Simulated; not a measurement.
# SiF6P, a composed functional: a self-consistent calculation at fixed positions

Program: an electronic-structure code (development build), plane waves with its own PAW datasets. The cell is a known structure type with other elements put in, at an estimated volume. It was generated, and needn't be a real material.

## Input

Lengths are in Å, energies in eV and positions fractional. Keys for the starting density, mixing and convergence are left out.

```yaml
crystal:
  lattice:
    - [0.0, 3.708812, 3.708812]
    - [3.708812, 0.0, 3.708812]
    - [3.708812, 3.708812, 0.0]
  atoms:
    - { symbol: Si, position: [0.5, 0.5, 0.5] }
    - { symbol: F, position: [0.7971, 0.2029, 0.2029] }
    - { symbol: F, position: [0.2029, 0.7971, 0.2029] }
    - { symbol: F, position: [0.2029, 0.7971, 0.7971] }
    - { symbol: F, position: [0.7971, 0.2029, 0.7971] }
    - { symbol: F, position: [0.2029, 0.2029, 0.7971] }
    - { symbol: F, position: [0.7971, 0.7971, 0.2029] }
    - { symbol: P, position: [0.0, 0.0, 0.0] }
kpoints:
  mp_grid: { grid: [4, 4, 4], shift: [0.0, 0.0, 0.0] }
magnetization:
  spin_polarized: false
scf:
  occupations: { method: gaussian, width: 0.0447 }
  lower_state_search: "off"
hamiltonian:
  pseudopotentials: { kind: paw }
  xc: { exchange: r2scan, correlation: pbe }
basis:
  ecutwfc: 500
```

## Result

- Free energy: -6251.6880 eV per cell, -781.4610 eV per atom (its zero depends on the PAW datasets)
- Energy extrapolated to zero smearing: -6251.6835 eV per cell
- Valence electrons: 51
- k-points at the start of the run: 8
- Spin: not polarised

Electrons near each atom are the smooth valence density's integral over a sphere (radii in Å: Si 1.40, F 0.96, P 1.39). The spheres may overlap, only waves up to 11 Å⁻¹ are summed, and the values aren't ionic charges.

| Atom | Electrons |
|---|---|
| Si 1 | 2.89 |
| F 2 | 7.02 |
| F 3 | 7.02 |
| F 4 | 7.02 |
| F 5 | 7.02 |
| F 6 | 7.02 |
| F 7 | 7.02 |
| P 8 | 15.10 |

Long-wave Fourier components of the smooth valence density, as its integral over the cell times exp(-iG·r), in electrons:

| h k l | d, Å | Re | Im |
|---|---|---|---|
| 0 0 1 | 4.283 | 11.5 | 0.00 |
| 0 1 0 | 4.283 | 11.5 | 0.00 |
| 1 0 0 | 4.283 | 11.5 | 0.00 |
| 1 1 1 | 4.283 | 11.5 | 0.00 |
| 0 1 1 | 3.709 | 17.6 | 0.00 |
| 1 0 1 | 3.709 | 17.6 | 0.00 |
| 1 1 0 | 3.709 | 17.6 | 0.00 |
| 0 1 -1 | 2.623 | -5.00 | 0.00 |
| 1 0 -1 | 2.623 | -5.00 | 0.00 |
| 1 1 2 | 2.623 | -5.00 | 0.00 |
| 1 2 1 | 2.623 | -5.00 | 0.00 |
| 1 -1 0 | 2.623 | -5.00 | 0.00 |
| 2 1 1 | 2.623 | -5.00 | 0.00 |
| 0 1 2 | 2.236 | -1.42 | 0.00 |

This state isn't known to be the ground state.
